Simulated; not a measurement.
# Fe2F4SrRh, PBE: a self-consistent calculation at fixed positions

Program: an electronic-structure code (development build), plane waves with its own PAW datasets. The cell is a stack of two films. It was generated, and needn't be a real material.

## Input

Lengths are in Å, energies in eV and positions fractional. Keys for the starting density, mixing and convergence are left out.

```yaml
crystal:
  lattice:
    - [4.153944, -0.056894, -0.029535]
    - [-0.047426, 3.416051, 0.055605]
    - [-0.060387, 0.136386, 8.524731]
  atoms:
    - { symbol: Fe, position: [0.530691, 0.663088, 0.532274] }
    - { symbol: Fe, position: [0.018343, 0.163624, 0.236785] }
    - { symbol: F, position: [0.821059, 0.675727, 0.115335] }
    - { symbol: F, position: [0.326646, 0.161397, 0.052934] }
    - { symbol: F, position: [0.220851, 0.662423, 0.354592] }
    - { symbol: F, position: [0.73193, 0.174127, 0.413044] }
    - { symbol: Sr, position: [0.860083, 0.760451, 0.895137] }
    - { symbol: Rh, position: [0.366948, 0.252037, 0.699183] }
kpoints:
  mp_grid: { grid: [4, 5, 2], shift: [0.0, 0.5, 0.0] }
magnetization:
  spin_polarized: true
scf:
  occupations: { method: fermi_dirac }
hamiltonian:
  pseudopotentials: { kind: paw }
  xc: pbe
basis:
  ecutwfc: 420
```

## Result

- Free energy: -22140.6155 eV per cell, -2767.5769 eV per atom (its zero depends on the PAW datasets)
- Energy extrapolated to zero smearing: -22140.5668 eV per cell
- Valence electrons: 87
- k-points at the start of the run: 22
- Spin: collinear
- Total spin moment of the cell: about 0.5 μB

Electrons near each atom are the smooth valence density's integral over a sphere (radii in Å: Fe 1.40, F 0.96, Sr 1.40, Rh 1.40). The spheres may overlap, only waves up to 11 Å⁻¹ are summed, and the values aren't ionic charges. The spin moments are the program's own, from other spheres that don't overlap.

| Atom | Electrons | Spin moment, μB |
|---|---|---|
| Fe 1 | 15.82 | 3.09 |
| Fe 2 | 15.37 | -3.29 |
| F 3 | 6.83 | -0.06 |
| F 4 | 6.68 | -0.05 |
| F 5 | 6.73 | -0.01 |
| F 6 | 6.73 | -0.03 |
| Sr 7 | 8.47 | 0.01 |
| Rh 8 | 16.41 | 0.69 |

Long-wave Fourier components of the smooth valence density, as its integral over the cell times exp(-iG·r), in electrons:

| h k l | d, Å | Re | Im |
|---|---|---|---|
| 0 0 1 | 8.521 | -10.1 | -7.04 |
| 0 0 2 | 4.260 | -3.14 | -7.83 |
| 1 0 0 | 4.152 | -4.65 | -3.84 |
| 1 0 -1 | 3.753 | 13.5 | 23.6 |
| 1 0 1 | 3.713 | 22.1 | -20.3 |
| 0 1 0 | 3.414 | 0.20 | -6.43 |
| 0 1 1 | 3.204 | 5.91 | -7.98 |
| 0 1 -1 | 3.135 | 8.55 | 2.99 |
| 1 0 -2 | 2.994 | -11.6 | 1.56 |
| 1 0 2 | 2.954 | -22.0 | 20.3 |
| 0 0 3 | 2.840 | 0.21 | -1.25 |
| 0 1 2 | 2.707 | -12.6 | 21.8 |
| 1 -1 0 | 2.673 | 20.3 | 2.63 |
| 0 1 -2 | 2.623 | -0.83 | 17.8 |

This state isn't known to be the ground state.
